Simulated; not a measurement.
# DyMo3, PBE +U: a self-consistent calculation at fixed positions

Program: an electronic-structure code (development build), plane waves with its own PAW datasets. The cell is a known structure type with other elements put in, at an estimated volume. It was generated, and needn't be a real material.

## Input

Lengths are in Å, energies in eV and positions fractional. Keys for the starting density, mixing and convergence are left out.

```yaml
crystal:
  lattice:
    - [4.14839172, 0.0, 0.0]
    - [0.0, 4.14839172, 0.0]
    - [0.0, 0.0, 4.14839172]
  atoms:
    - { symbol: Dy, position: [0.0, 0.0, 0.0], spin: 5.0 }
    - { symbol: Mo, position: [0.0, 0.5, 0.5], spin: 2.0 }
    - { symbol: Mo, position: [0.5, 0.0, 0.5], spin: 2.0 }
    - { symbol: Mo, position: [0.5, 0.5, 0.0], spin: 2.0 }
kpoints:
  mp_grid: { grid: [4, 4, 4], shift: [0.5, 0.5, 0.5] }
magnetization:
  spin_polarized: true
scf:
  occupations: { method: fermi_dirac }
hamiltonian:
  pseudopotentials: { kind: paw }
  xc: pbe
  hubbard:
    projectors: all-electron-ortho-atomic
    sites:
      - { species: Dy, l: f, u_eff: 4.42 }
      - { species: Mo, l: d, u_eff: 2.31 }
basis:
  ecutwfc: 420
```

## Result

- Free energy: -25461.5332 eV per cell, -6365.3833 eV per atom (its zero depends on the PAW datasets)
- Energy extrapolated to zero smearing: -25461.4577 eV per cell
- Valence electrons: 62
- k-points at the start of the run: 32 (the crystal's symmetry wasn't imposed)
- Spin: collinear
- Total spin moment of the cell: about 6.3 μB

Electrons near each atom are the smooth valence density's integral over a sphere (radii in Å: Dy 1.40, Mo 1.40). The spheres may overlap, only waves up to 11 Å⁻¹ are summed, and the values aren't ionic charges. The spin moments are the program's own, from other spheres that don't overlap.

| Atom | Electrons | Spin moment, μB |
|---|---|---|
| Dy 1 | 18.19 | 5.08 |
| Mo 2 | 12.69 | -1.51 |
| Mo 3 | 12.70 | 1.23 |
| Mo 4 | 12.70 | 1.23 |

Long-wave Fourier components of the smooth valence density, as its integral over the cell times exp(-iG·r), in electrons:

| h k l | d, Å | Re | Im |
|---|---|---|---|
| 0 0 1 | 4.148 | 5.15 | 0.00 |
| 0 1 0 | 4.148 | 5.16 | 0.00 |
| 1 0 0 | 4.148 | 5.11 | 0.00 |
| 0 1 1 | 2.933 | 4.81 | 0.00 |
| 0 1 -1 | 2.933 | 4.81 | 0.00 |
| 1 0 1 | 2.933 | 4.77 | 0.00 |
| 1 0 -1 | 2.933 | 4.77 | 0.00 |
| 1 1 0 | 2.933 | 4.77 | 0.00 |
| 1 -1 0 | 2.933 | 4.77 | 0.00 |
| 1 1 1 | 2.395 | 27.8 | 0.00 |
| 1 1 -1 | 2.395 | 27.8 | 0.00 |
| 1 -1 1 | 2.395 | 27.8 | 0.00 |
| 1 -1 -1 | 2.395 | 27.8 | 0.00 |
| 0 0 2 | 2.074 | 22.7 | 0.00 |

This state isn't known to be the ground state. An open f shell has many self-consistent states, and a run often ends in a higher one.
